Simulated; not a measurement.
# Ga4Ti2Tb, PBE: a self-consistent calculation at fixed positions

Program: an electronic-structure code (development build), plane waves with its own PAW datasets. The cell is a known structure type with other elements put in, at an estimated volume. It was generated, and needn't be a real material.

## Input

Lengths are in Å, energies in eV and positions fractional. Keys for the starting density, mixing and convergence are left out.

```yaml
crystal:
  lattice:
    - [0.0, 0.0, 5.47939578]
    - [3.35875953, -3.35875953, 2.73969839]
    - [3.35875953, 3.35875953, -2.73969839]
  atoms:
    - { symbol: Ga, position: [0.3, 0.0, 0.6] }
    - { symbol: Ga, position: [0.3, 0.4, 0.0] }
    - { symbol: Ga, position: [0.7, 0.0, 0.4] }
    - { symbol: Ga, position: [0.7, 0.6, 0.0] }
    - { symbol: Ti, position: [0.75, 0.5, 0.5] }
    - { symbol: Ti, position: [0.25, 0.5, 0.5] }
    - { symbol: Tb, position: [0.0, 0.0, 0.0] }
kpoints:
  mp_grid: { grid: [4, 4, 4], shift: [0.0, 0.5, 0.5] }
magnetization:
  spin_polarized: true
scf:
  occupations: { method: fermi_dirac }
hamiltonian:
  pseudopotentials: { kind: paw }
  xc: pbe
basis:
  ecutwfc: 420
```

## Result

- Free energy: -30078.9054 eV per cell, -4296.9865 eV per atom (its zero depends on the PAW datasets)
- Energy extrapolated to zero smearing: -30078.7348 eV per cell
- Valence electrons: 95
- k-points at the start of the run: 32 (the crystal's symmetry wasn't imposed)
- Spin: collinear
- Total spin moment of the cell: about 6.1 μB

Electrons near each atom are the smooth valence density's integral over a sphere (radii in Å: Ga 1.40, Ti 1.40, Tb 1.40). The spheres may overlap, only waves up to 11 Å⁻¹ are summed, and the values aren't ionic charges. The spin moments are the program's own, from other spheres that don't overlap.

| Atom | Electrons | Spin moment, μB |
|---|---|---|
| Ga 1 | 12.20 | 0.00 |
| Ga 2 | 12.20 | 0.00 |
| Ga 3 | 12.20 | 0.00 |
| Ga 4 | 12.20 | 0.00 |
| Ti 5 | 10.90 | -0.01 |
| Ti 6 | 10.90 | -0.01 |
| Tb 7 | 16.75 | 5.91 |

Long-wave Fourier components of the smooth valence density, as its integral over the cell times exp(-iG·r), in electrons:

| h k l | d, Å | Re | Im |
|---|---|---|---|
| 1 1 -1 | 4.246 | 1.24 | 0.00 |
| 1 0 -1 | 4.246 | 1.25 | 0.00 |
| 1 1 0 | 4.246 | 1.25 | 0.00 |
| 1 0 0 | 4.246 | 1.24 | 0.00 |
| 0 1 1 | 3.359 | -2.87 | 0.00 |
| 0 1 -1 | 3.359 | -2.87 | 0.00 |
| 2 1 -1 | 2.740 | 32.1 | 0.00 |
| 1 1 -2 | 2.634 | 18.6 | 0.00 |
| 1 2 -1 | 2.634 | 18.6 | 0.00 |
| 1 0 -2 | 2.634 | 18.6 | 0.00 |
| 1 2 0 | 2.634 | 18.6 | 0.00 |
| 1 1 1 | 2.634 | 18.6 | 0.00 |
| 1 -1 -1 | 2.634 | 18.6 | 0.00 |
| 1 0 1 | 2.634 | 18.6 | 0.00 |

This state isn't known to be the ground state. An open f shell has many self-consistent states, and a run often ends in a higher one.
